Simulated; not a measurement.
# GaMn3C, a composed functional: a self-consistent calculation at fixed positions

Program: an electronic-structure code (development build), plane waves with its own PAW datasets. The cell is a slab in vacuum. It was generated, and needn't be a real material.

## Input

Lengths are in Å, energies in eV and positions fractional. Keys for the starting density, mixing and convergence are left out.

```yaml
crystal:
  lattice:
    - [3.978315, 0.0, 0.0]
    - [0.159252, 3.707425, 0.0]
    - [0.0, 0.0, 19.29070016]
  atoms:
    - { symbol: Ga, position: [0.003542, 0.011795, 0.44062683] }
    - { symbol: Mn, position: [0.116606, 0.446939, 0.55937317] }
    - { symbol: Mn, position: [0.507999, 0.034904, 0.54923081] }
    - { symbol: Mn, position: [0.524616, 0.503636, 0.44711001] }
    - { symbol: C, position: [0.574449, 0.513783, 0.55245039] }
kpoints:
  mp_grid: { grid: [5, 5, 1], shift: [0.0, 0.5, 0.0] }
magnetization:
  spin_polarized: false
scf:
  occupations: { method: methfessel_paxton, width: 0.0631 }
  lower_state_search: "off"
hamiltonian:
  pseudopotentials: { kind: paw }
  xc: { exchange: r2scan, correlation: pbesol }
efield:
  axis: 3
  dipole_correction: true
  amplitude: -0.161
basis:
  ecutwfc: 500
```

## Result

- Free energy: -15763.9775 eV per cell, -3152.7955 eV per atom (its zero depends on the PAW datasets)
- Energy extrapolated to zero smearing: -15763.9774 eV per cell
- Valence electrons: 62
- k-points at the start of the run: 13
- Spin: not polarised

Electrons near each atom are the smooth valence density's integral over a sphere (radii in Å: Ga 1.40, Mn 1.40, C 1.06). The spheres may overlap, only waves up to 11 Å⁻¹ are summed, and the values aren't ionic charges.

| Atom | Electrons |
|---|---|
| Ga 1 | 11.88 |
| Mn 2 | 14.89 |
| Mn 3 | 15.25 |
| Mn 4 | 14.37 |
| C 5 | 4.15 |

Long-wave Fourier components of the smooth valence density, as its integral over the cell times exp(-iG·r), in electrons:

| h k l | d, Å | Re | Im |
|---|---|---|---|
| 0 0 1 | 19.291 | -57.7 | 1.70 |
| 0 0 2 | 9.645 | 45.7 | -3.15 |
| 0 0 3 | 6.430 | -28.8 | 4.15 |
| 0 0 4 | 4.823 | 10.1 | -4.58 |
| 1 0 0 | 3.975 | -7.24 | -4.52 |
| 1 0 1 | 3.893 | 9.93 | 2.86 |
| 1 0 -1 | 3.893 | 4.34 | 5.38 |
| 0 0 5 | 3.858 | 7.20 | 4.46 |
| 0 1 0 | 3.707 | -3.98 | -6.64 |
| 1 0 2 | 3.675 | -11.9 | -0.71 |
| 1 0 -2 | 3.675 | -1.71 | -5.34 |
| 0 1 1 | 3.641 | 5.53 | 4.83 |
| 0 1 -1 | 3.641 | 1.76 | 7.54 |
| 0 1 2 | 3.461 | -6.19 | -2.70 |

This state isn't known to be the ground state.
